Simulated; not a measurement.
# P20Gd4, r2SCAN: a self-consistent calculation at fixed positions

Program: an electronic-structure code (development build), plane waves with its own PAW datasets. The cell is disordered. It was generated, and needn't be a real material.

## Input

Lengths are in Å, energies in eV and positions fractional. Keys for the starting density, mixing and convergence are left out.

```yaml
crystal:
  lattice:
    - [8.350747, 0.060481, -0.727655]
    - [0.290044, 7.230382, -0.238126]
    - [-0.553763, 0.77492, 9.011181]
  atoms:
    - { symbol: P, position: [0.215019, 0.264437, 0.363106] }
    - { symbol: P, position: [0.929041, 0.424077, 0.788885] }
    - { symbol: P, position: [0.297403, 0.400196, 0.7688] }
    - { symbol: P, position: [0.376257, 0.094134, 0.984063] }
    - { symbol: P, position: [0.278803, 0.974972, 0.226561] }
    - { symbol: P, position: [0.570892, 0.849549, 0.22408] }
    - { symbol: P, position: [0.53915, 0.750997, 0.954668] }
    - { symbol: P, position: [0.701552, 0.680649, 0.741515] }
    - { symbol: P, position: [0.720075, 0.237043, 0.48667] }
    - { symbol: P, position: [0.658133, 0.17519, 0.160528] }
    - { symbol: P, position: [0.06906, 0.259392, 0.594207] }
    - { symbol: P, position: [0.464336, 0.426059, 0.027625] }
    - { symbol: P, position: [0.599027, 0.496548, 0.292743] }
    - { symbol: P, position: [0.933593, 0.317651, 0.149527] }
    - { symbol: P, position: [0.220018, 0.614892, 0.396544] }
    - { symbol: P, position: [0.920945, 0.50121, 0.394982] }
    - { symbol: P, position: [0.448934, 0.393242, 0.540164] }
    - { symbol: P, position: [0.526342, 0.727679, 0.483582] }
    - { symbol: P, position: [0.793981, 0.644832, 0.134536] }
    - { symbol: P, position: [0.069851, 0.10827, 0.89275] }
    - { symbol: Gd, position: [0.945395, 0.940609, 0.353306] }
    - { symbol: Gd, position: [0.272376, 0.877272, 0.683913] }
    - { symbol: Gd, position: [0.686143, 0.105876, 0.819667] }
    - { symbol: Gd, position: [0.135339, 0.655994, 0.028848] }
kpoints:
  mp_grid: { grid: [2, 3, 2], shift: [0.0, 0.5, 0.0] }
magnetization:
  spin_polarized: false
scf:
  occupations: { method: methfessel_paxton, width: 0.1017 }
hamiltonian:
  pseudopotentials: { kind: paw }
  xc: r2scan
basis:
  ecutwfc: 500
```

## Result

- Free energy: -52530.5927 eV per cell, -2188.7747 eV per atom (its zero depends on the PAW datasets)
- Energy extrapolated to zero smearing: -52530.5940 eV per cell
- Valence electrons: 172
- k-points at the start of the run: 8
- Spin: not polarised

Electrons near each atom are the smooth valence density's integral over a sphere (radii in Å: P 1.39, Gd 1.40). The spheres may overlap, only waves up to 11 Å⁻¹ are summed, and the values aren't ionic charges.

| Atom | Electrons |
|---|---|
| P 1 | 4.24 |
| P 2 | 4.22 |
| P 3 | 4.20 |
| P 4 | 4.27 |
| P 5 | 4.23 |
| P 6 | 4.41 |
| P 7 | 4.36 |
| P 8 | 4.18 |
| P 9 | 4.19 |
| P 10 | 4.33 |
| P 11 | 4.29 |
| P 12 | 4.36 |
| P 13 | 4.34 |
| P 14 | 4.18 |
| P 15 | 4.30 |
| P 16 | 4.27 |
| P 17 | 4.26 |
| P 18 | 4.26 |
| P 19 | 4.38 |
| P 20 | 4.21 |
| Gd 21 | 15.75 |
| Gd 22 | 15.75 |
| Gd 23 | 15.72 |
| Gd 24 | 15.72 |

Long-wave Fourier components of the smooth valence density, as its integral over the cell times exp(-iG·r), in electrons:

| h k l | d, Å | Re | Im |
|---|---|---|---|
| 0 0 1 | 8.948 | 5.92 | 1.11 |
| 1 0 0 | 8.278 | 6.16 | -5.80 |
| 0 1 0 | 7.219 | 12.6 | 8.61 |
| 1 0 -1 | 6.587 | -10.8 | 14.4 |
| 0 1 1 | 5.786 | 1.92 | 10.9 |
| 1 0 1 | 5.669 | 2.72 | -14.3 |
| 1 1 0 | 5.604 | 18.2 | 7.85 |
| 0 1 -1 | 5.465 | -13.6 | -5.83 |
| 1 -1 0 | 5.291 | -17.7 | 1.49 |
| 1 1 -1 | 4.874 | -14.7 | 13.8 |
| 1 -1 -1 | 4.858 | -15.6 | 19.9 |
| 1 1 1 | 4.634 | -1.98 | 13.7 |
| 0 0 2 | 4.474 | -8.58 | 11.7 |
| 1 -1 1 | 4.301 | -22.8 | -20.1 |

This state isn't known to be the ground state.
